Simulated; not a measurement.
# Bi2N4Th4, a composed functional: a self-consistent calculation at fixed positions

Program: an electronic-structure code (development build), plane waves with its own PAW datasets. The cell is a known structure type with other elements put in, at an estimated volume, with no exact symmetry. It was generated, and needn't be a real material.

## Input

Lengths are in Å, energies in eV and positions fractional. Keys for the starting density, mixing and convergence are left out.

```yaml
crystal:
  lattice:
    - [0.11611856, 8.08997629, -0.11701688]
    - [4.15270462, 0.05805878, 0.00211189]
    - [2.10185262, 2.14930143, -7.1599203]
  atoms:
    - { symbol: Bi, position: [0.005721, 0.023083, 0.970725] }
    - { symbol: Bi, position: [0.499964, 0.001091, 0.993237] }
    - { symbol: "N", position: [0.11896, 0.753345, 0.485057] }
    - { symbol: "N", position: [0.621406, 0.751521, 0.505433] }
    - { symbol: "N", position: [0.378542, 0.263853, 0.501339] }
    - { symbol: "N", position: [0.883067, 0.246507, 0.495903] }
    - { symbol: Th, position: [0.18698, 0.367538, 0.293247] }
    - { symbol: Th, position: [0.686332, 0.366114, 0.30598] }
    - { symbol: Th, position: [0.328223, 0.661134, 0.659657] }
    - { symbol: Th, position: [0.821, 0.625361, 0.707339] }
kpoints:
  mp_grid: { grid: [3, 5, 3], shift: [0.0, 0.0, 0.0] }
magnetization:
  spin_polarized: false
scf:
  occupations: { method: fermi_dirac }
  lower_state_search: "off"
hamiltonian:
  pseudopotentials: { kind: paw }
  xc: { exchange: { slater: 0.23, b88: 0.77 }, correlation: pbe }
basis:
  ecutwfc: 420
```

## Result

- Free energy: -78870.3854 eV per cell, -7887.0385 eV per atom (its zero depends on the PAW datasets)
- Energy extrapolated to zero smearing: -78870.3158 eV per cell
- Valence electrons: 98
- k-points at the start of the run: 23
- Spin: not polarised

Electrons near each atom are the smooth valence density's integral over a sphere (radii in Å: Bi 1.40, N 1.02, Th 1.40). The spheres may overlap, only waves up to 11 Å⁻¹ are summed, and the values aren't ionic charges.

| Atom | Electrons |
|---|---|
| Bi 1 | 12.91 |
| Bi 2 | 12.90 |
| N 3 | 4.78 |
| N 4 | 4.80 |
| N 5 | 4.86 |
| N 6 | 4.73 |
| Th 7 | 8.51 |
| Th 8 | 8.51 |
| Th 9 | 8.68 |
| Th 10 | 8.48 |

Long-wave Fourier components of the smooth valence density, as the integral over the cell of the density times exp(-iG·r), in electrons:

| h k l | d, Å | Re | Im |
|---|---|---|---|
| 1 0 0 | 7.722 | -0.30 | -0.37 |
| 0 0 1 | 7.130 | -6.59 | 1.74 |
| 1 0 1 | 6.246 | -0.36 | 2.39 |
| 1 0 -1 | 4.600 | 2.18 | -0.27 |
| 0 1 0 | 3.988 | 4.76 | -1.07 |
| 0 1 1 | 3.984 | 9.29 | 0.46 |
| 2 0 1 | 3.918 | 7.65 | 1.75 |
| 2 0 0 | 3.861 | 6.18 | 0.37 |
| 1 1 1 | 3.710 | -0.37 | -0.84 |
| 1 0 2 | 3.680 | -3.56 | 2.46 |
| 1 -1 0 | 3.628 | -0.48 | 0.94 |
| 0 0 2 | 3.565 | 18.9 | 3.43 |
| 1 1 0 | 3.464 | 0.43 | -2.58 |
| 1 -1 -1 | 3.392 | -0.10 | -1.27 |

This state isn't known to be the ground state.
